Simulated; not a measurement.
# Nd2Bi4O8Cl2, r2SCAN: a self-consistent calculation at fixed positions

Program: an electronic-structure code (development build), plane waves with its own PAW datasets. The cell is a slab in vacuum. It was generated, and needn't be a real material.

## Input

Lengths are in Å, energies in eV and positions fractional. Keys for the starting density, mixing and convergence are left out.

```yaml
crystal:
  lattice:
    - [3.899423, 0.0, 0.0]
    - [-0.168965, 9.035767, 0.0]
    - [0.0, 0.0, 23.01260062]
  atoms:
    - { symbol: Nd, position: [0.066513, 0.006428, 0.448977] }
    - { symbol: Nd, position: [0.038328, 0.008915, 0.61844859] }
    - { symbol: Bi, position: [0.471437, 0.288271, 0.36936286] }
    - { symbol: Bi, position: [0.504476, 0.324302, 0.52846115] }
    - { symbol: Bi, position: [0.542632, 0.714041, 0.37409502] }
    - { symbol: Bi, position: [0.471981, 0.767433, 0.53394413] }
    - { symbol: O, position: [0.438249, 0.16032, 0.47495572] }
    - { symbol: O, position: [0.554013, 0.21224, 0.62028656] }
    - { symbol: O, position: [0.998233, 0.164635, 0.36968646] }
    - { symbol: O, position: [0.984501, 0.156744, 0.53722556] }
    - { symbol: O, position: [0.474193, 0.848411, 0.44666364] }
    - { symbol: O, position: [0.530429, 0.890155, 0.63063714] }
    - { symbol: O, position: [0.97615, 0.821453, 0.37587481] }
    - { symbol: O, position: [0.97269, 0.853734, 0.55312548] }
    - { symbol: Cl, position: [0.029248, 0.527086, 0.45924668] }
    - { symbol: Cl, position: [0.086469, 0.551864, 0.61958028] }
kpoints:
  mp_grid: { grid: [5, 2, 1], shift: [0.0, 0.5, 0.0] }
magnetization:
  spin_polarized: false
scf:
  occupations: { method: fermi_dirac }
  lower_state_search: "off"
hamiltonian:
  pseudopotentials: { kind: paw }
  xc: r2scan
efield:
  axis: 3
  dipole_correction: true
basis:
  ecutwfc: 500
```

## Result

- Free energy: -71047.0923 eV per cell, -4440.4433 eV per atom (its zero depends on the PAW datasets)
- Energy extrapolated to zero smearing: -71046.7101 eV per cell
- Valence electrons: 150
- k-points at the start of the run: 5
- Spin: not polarised

Electrons near each atom are the smooth valence density's integral over a sphere (radii in Å: Nd 1.40, Bi 1.40, O 0.95, Cl 1.28). The spheres may overlap, only waves up to 11 Å⁻¹ are summed, and the values aren't ionic charges.

| Atom | Electrons |
|---|---|
| Nd 1 | 11.73 |
| Nd 2 | 11.64 |
| Bi 3 | 12.70 |
| Bi 4 | 12.78 |
| Bi 5 | 12.95 |
| Bi 6 | 12.79 |
| O 7 | 5.81 |
| O 8 | 5.44 |
| O 9 | 5.63 |
| O 10 | 5.62 |
| O 11 | 5.84 |
| O 12 | 5.62 |
| O 13 | 5.76 |
| O 14 | 5.82 |
| Cl 15 | 6.21 |
| Cl 16 | 6.11 |

Long-wave Fourier components of the smooth valence density, as its integral over the cell times exp(-iG·r), in electrons:

| h k l | d, Å | Re | Im |
|---|---|---|---|
| 0 0 1 | 23.013 | -124 | -7.14 |
| 0 0 2 | 11.506 | 62.5 | 7.88 |
| 0 1 0 | 9.036 | 26.0 | 1.14 |
| 0 1 1 | 8.411 | -22.1 | 4.83 |
| 0 1 -1 | 8.411 | -21.7 | -6.90 |
| 0 0 3 | 7.671 | -0.99 | -1.27 |
| 0 1 2 | 7.106 | 11.0 | -6.62 |
| 0 1 -2 | 7.106 | 12.1 | 7.37 |
| 0 1 3 | 5.848 | 1.94 | 3.44 |
| 0 1 -3 | 5.848 | -2.20 | -0.74 |
| 0 0 4 | 5.753 | -29.7 | -7.87 |
| 0 1 4 | 4.853 | -9.99 | 1.84 |
| 0 1 -4 | 4.853 | -4.64 | -9.98 |
| 0 0 5 | 4.603 | 22.7 | 13.4 |

This state isn't known to be the ground state.
